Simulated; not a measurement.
# Mn2Cr4S8, a composed functional: a self-consistent calculation at fixed positions

Program: an electronic-structure code (development build), plane waves with its own PAW datasets. The cell is a slab in vacuum. It was generated, and needn't be a real material.

## Input

Lengths are in Å, energies in eV and positions fractional. Keys for the starting density, mixing and convergence are left out.

```yaml
crystal:
  lattice:
    - [7.155743, 0.0, 0.0]
    - [3.580893, 6.146833, 0.0]
    - [0.0, 0.0, 21.7377316]
  atoms:
    - { symbol: Mn, position: [0.166589, 0.170307, 0.50233988] }
    - { symbol: Mn, position: [0.500144, 0.493678, 0.55697597] }
    - { symbol: Cr, position: [0.679657, 0.648297, 0.39281151] }
    - { symbol: Cr, position: [0.120522, 0.69747, 0.40265338] }
    - { symbol: Cr, position: [0.796436, 0.871666, 0.52438233] }
    - { symbol: Cr, position: [0.641426, 0.141081, 0.39102516] }
    - { symbol: S, position: [0.64859, 0.681791, 0.60006462] }
    - { symbol: S, position: [0.51659, 0.951473, 0.45942279] }
    - { symbol: S, position: [0.493825, 0.499004, 0.44990326] }
    - { symbol: S, position: [0.005921, 0.519368, 0.45688866] }
    - { symbol: S, position: [0.118323, 0.706902, 0.59221528] }
    - { symbol: S, position: [0.96431, 0.975101, 0.45602702] }
    - { symbol: S, position: [0.624848, 0.206578, 0.60897484] }
    - { symbol: S, position: [0.18097, 0.165987, 0.60732235] }
kpoints:
  mp_grid: { grid: [3, 3, 1], shift: [0.0, 0.0, 0.0] }
magnetization:
  spin_polarized: false
scf:
  occupations: { method: fermi_dirac }
  lower_state_search: "off"
hamiltonian:
  pseudopotentials: { kind: paw }
  xc: { exchange: r2scan, correlation: pbe }
efield:
  axis: 3
  dipole_correction: true
  amplitude: 0.096
basis:
  ecutwfc: 500
```

## Result

- Free energy: -28570.2059 eV per cell, -2040.7290 eV per atom (its zero depends on the PAW datasets)
- Energy extrapolated to zero smearing: -28569.8431 eV per cell
- Valence electrons: 134
- k-points at the start of the run: 5
- Spin: not polarised

Electrons near each atom are the smooth valence density's integral over a sphere (radii in Å: Mn 1.40, Cr 1.40, S 1.32). The spheres may overlap, only waves up to 11 Å⁻¹ are summed, and the values aren't ionic charges.

| Atom | Electrons |
|---|---|
| Mn 1 | 14.23 |
| Mn 2 | 14.56 |
| Cr 3 | 12.98 |
| Cr 4 | 13.51 |
| Cr 5 | 13.23 |
| Cr 6 | 12.88 |
| S 7 | 5.09 |
| S 8 | 5.50 |
| S 9 | 5.39 |
| S 10 | 5.48 |
| S 11 | 5.07 |
| S 12 | 5.63 |
| S 13 | 5.20 |
| S 14 | 4.99 |

Long-wave Fourier components of the smooth valence density, as the integral over the cell of the density times exp(-iG·r), in electrons:

| h k l | d, Å | Re | Im |
|---|---|---|---|
| 0 0 1 | 21.738 | -117 | -10.1 |
| 0 0 2 | 10.869 | 74.0 | 15.3 |
| 0 0 3 | 7.246 | -23.9 | -13.0 |
| 1 1 0 | 6.186 | 1.32 | 14.6 |
| 1 0 0 | 6.183 | -7.91 | 13.5 |
| 0 1 0 | 6.147 | -1.73 | 12.0 |
| 1 1 1 | 5.949 | 5.76 | -9.70 |
| 1 1 -1 | 5.949 | -6.65 | -14.1 |
| 1 0 1 | 5.947 | 12.5 | -11.7 |
| 1 0 -1 | 5.947 | -1.51 | -8.59 |
| 0 1 1 | 5.915 | 7.62 | -10.5 |
| 0 1 -1 | 5.915 | -6.45 | -9.17 |
| 0 0 4 | 5.434 | -13.8 | 4.05 |
| 1 1 2 | 5.376 | -11.3 | 0.66 |

This state isn't known to be the ground state. Spin polarisation was switched off, and a magnetic state may lie much lower.
